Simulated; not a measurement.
# HgC4F6Li4Ca2, PBE: a self-consistent calculation at fixed positions

Program: an electronic-structure code (development build), plane waves with its own PAW datasets. The cell is a stack of two films. It was generated, and needn't be a real material.

## Input

Lengths are in Å, energies in eV and positions fractional. Keys for the starting density, mixing and convergence are left out.

```yaml
crystal:
  lattice:
    - [6.550109, 0.190179, 0.083639]
    - [-3.389995, -5.948979, -0.285694]
    - [0.136542, 0.457797, 10.317486]
  atoms:
    - { symbol: Hg, position: [0.571234, 0.626044, 0.314708] }
    - { symbol: C, position: [0.708975, 0.418771, 0.280273] }
    - { symbol: C, position: [0.40007, 0.824214, 0.353066] }
    - { symbol: F, position: [0.706673, 0.333893, 0.149041] }
    - { symbol: F, position: [0.766094, 0.827397, 0.051887] }
    - { symbol: C, position: [0.839073, 0.371981, 0.36607] }
    - { symbol: C, position: [0.29153, 0.882912, 0.262424] }
    - { symbol: F, position: [0.946204, 0.252874, 0.344398] }
    - { symbol: F, position: [0.170087, 0.997061, 0.272309] }
    - { symbol: F, position: [0.221432, 0.36256, 0.071855] }
    - { symbol: F, position: [0.257602, 0.810116, 0.130191] }
    - { symbol: Li, position: [0.694565, 0.402181, 0.872466] }
    - { symbol: Li, position: [0.191345, 0.9065, 0.87228] }
    - { symbol: Li, position: [0.688539, 0.904095, 0.86764] }
    - { symbol: Li, position: [0.523678, 0.069315, 0.625659] }
    - { symbol: Ca, position: [0.855766, 0.728527, 0.563865] }
    - { symbol: Ca, position: [0.171655, 0.396797, 0.679004] }
kpoints:
  mp_grid: { grid: [3, 3, 2], shift: [0.5, 0.0, 0.0] }
magnetization:
  spin_polarized: false
scf:
  occupations: { method: fermi_dirac }
  lower_state_search: "off"
hamiltonian:
  pseudopotentials: { kind: paw }
  xc: pbe
basis:
  ecutwfc: 420
```

## Result

- Free energy: -24108.4563 eV per cell, -1418.1445 eV per atom (its zero depends on the PAW datasets)
- Energy extrapolated to zero smearing: -24108.3188 eV per cell
- Valence electrons: 110
- k-points at the start of the run: 10
- Spin: not polarised

Electrons near each atom are the smooth valence density's integral over a sphere (radii in Å: Hg 1.40, C 1.06, F 0.96, Li 1.40, Ca 1.40). The spheres may overlap, only waves up to 11 Å⁻¹ are summed, and the values aren't ionic charges.

| Atom | Electrons |
|---|---|
| Hg 1 | 18.69 |
| C 2 | 4.37 |
| C 3 | 3.87 |
| F 4 | 6.75 |
| F 5 | 6.58 |
| C 6 | 4.50 |
| C 7 | 4.85 |
| F 8 | 6.82 |
| F 9 | 6.79 |
| F 10 | 6.52 |
| F 11 | 6.78 |
| Li 12 | 2.24 |
| Li 13 | 2.25 |
| Li 14 | 2.41 |
| Li 15 | 2.35 |
| Ca 16 | 8.27 |
| Ca 17 | 8.23 |

Long-wave Fourier components of the smooth valence density, as its integral over the cell times exp(-iG·r), in electrons:

| h k l | d, Å | Re | Im |
|---|---|---|---|
| 0 0 1 | 10.287 | -5.21 | -39.5 |
| 0 1 0 | 5.832 | -12.4 | 11.9 |
| 1 -1 0 | 5.825 | 10.6 | 2.17 |
| 1 0 0 | 5.596 | -3.73 | 6.58 |
| 0 1 -1 | 5.269 | -0.45 | -7.40 |
| 1 -1 1 | 5.212 | -6.45 | -2.68 |
| 0 0 2 | 5.144 | -20.3 | -0.94 |
| 1 0 -1 | 4.960 | -5.95 | -17.8 |
| 1 -1 -1 | 4.937 | 2.10 | 1.37 |
| 0 1 1 | 4.898 | 14.0 | 1.36 |
| 1 0 1 | 4.873 | 3.30 | 5.61 |
| 0 1 -2 | 4.031 | 7.28 | 4.37 |
| 1 -1 2 | 3.982 | -1.03 | 5.53 |
| 1 0 -2 | 3.827 | 18.8 | 15.5 |

This state isn't known to be the ground state.
